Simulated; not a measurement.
# Na4O8Co3Ge, a composed functional: a self-consistent calculation at fixed positions

Program: an electronic-structure code (development build), plane waves with its own PAW datasets. The cell is a crystal's, with a point defect. It was generated, and needn't be a real material.

## Input

Lengths are in Å, energies in eV and positions fractional. Keys for the starting density, mixing and convergence are left out.

```yaml
crystal:
  lattice:
    - [5.398235, -0.033373, -0.052469]
    - [-0.045996, 7.137425, 0.182383]
    - [-0.055209, 0.142434, 5.410065]
  atoms:
    - { symbol: Na, position: [0.479963, 0.236935, 0.260144] }
    - { symbol: Na, position: [0.972256, 0.776747, 0.654281] }
    - { symbol: O, position: [0.904712, 0.221266, 0.37981] }
    - { symbol: O, position: [0.441211, 0.706923, 0.629012] }
    - { symbol: O, position: [0.434639, 0.544353, 0.144981] }
    - { symbol: O, position: [0.920246, 0.036625, 0.826252] }
    - { symbol: O, position: [0.360205, 0.915417, 0.221847] }
    - { symbol: O, position: [0.877514, 0.466621, 0.808235] }
    - { symbol: Na, position: [0.985106, 0.507857, 0.177679] }
    - { symbol: Na, position: [0.49024, 0.019051, 0.833399] }
    - { symbol: Co, position: [0.983753, 0.015034, 0.222825] }
    - { symbol: Co, position: [0.479789, 0.501943, 0.79595] }
    - { symbol: O, position: [0.764271, 0.775445, 0.257173] }
    - { symbol: O, position: [0.309064, 0.280023, 0.695272] }
    - { symbol: Co, position: [0.984532, 0.215603, 0.673476] }
    - { symbol: Ge, position: [0.47503, 0.737187, 0.280577] }
kpoints:
  mp_grid: { grid: [4, 3, 4], shift: [0.0, 0.5, 0.0] }
magnetization:
  spin_polarized: false
scf:
  occupations: { method: fermi_dirac, width: 0.0137 }
  lower_state_search: "off"
hamiltonian:
  pseudopotentials: { kind: paw }
  xc: { exchange: rpw86, correlation: none }
basis:
  ecutwfc: 420
```

## Result

- Free energy: -30094.9607 eV per cell, -1880.9350 eV per atom (its zero depends on the PAW datasets)
- Energy extrapolated to zero smearing: -30094.9528 eV per cell
- Valence electrons: 149
- k-points at the start of the run: 26
- Spin: not polarised

Electrons near each atom are the smooth valence density's integral over a sphere (radii in Å: Na 1.40, O 0.95, Co 1.39, Ge 1.40). The spheres may overlap, only waves up to 11 Å⁻¹ are summed, and the values aren't ionic charges.

| Atom | Electrons |
|---|---|
| Na 1 | 8.37 |
| Na 2 | 8.44 |
| O 3 | 5.81 |
| O 4 | 5.77 |
| O 5 | 5.90 |
| O 6 | 5.89 |
| O 7 | 6.12 |
| O 8 | 5.52 |
| Na 9 | 8.52 |
| Na 10 | 8.45 |
| Co 11 | 16.76 |
| Co 12 | 17.31 |
| O 13 | 5.92 |
| O 14 | 5.64 |
| Co 15 | 19.14 |
| Ge 16 | 17.38 |

Long-wave Fourier components of the smooth valence density, as its integral over the cell times exp(-iG·r), in electrons:

| h k l | d, Å | Re | Im |
|---|---|---|---|
| 0 1 0 | 7.130 | 3.00 | -2.77 |
| 0 0 1 | 5.404 | -0.96 | -0.31 |
| 1 0 0 | 5.397 | 1.39 | 1.49 |
| 0 1 1 | 4.418 | 13.8 | -12.6 |
| 1 -1 0 | 4.328 | 23.6 | 24.8 |
| 1 1 0 | 4.279 | 22.6 | -19.1 |
| 0 1 -1 | 4.203 | -22.4 | 17.1 |
| 1 0 -1 | 3.856 | -10.3 | -2.03 |
| 1 0 1 | 3.782 | -7.84 | 1.75 |
| 0 2 0 | 3.565 | 2.16 | -10.6 |
| 1 -1 -1 | 3.458 | 0.16 | -13.1 |
| 1 1 1 | 3.380 | -3.58 | 8.27 |
| 1 1 -1 | 3.329 | 0.18 | 4.97 |
| 1 -1 1 | 3.303 | -2.09 | -2.61 |

This state isn't known to be the ground state.
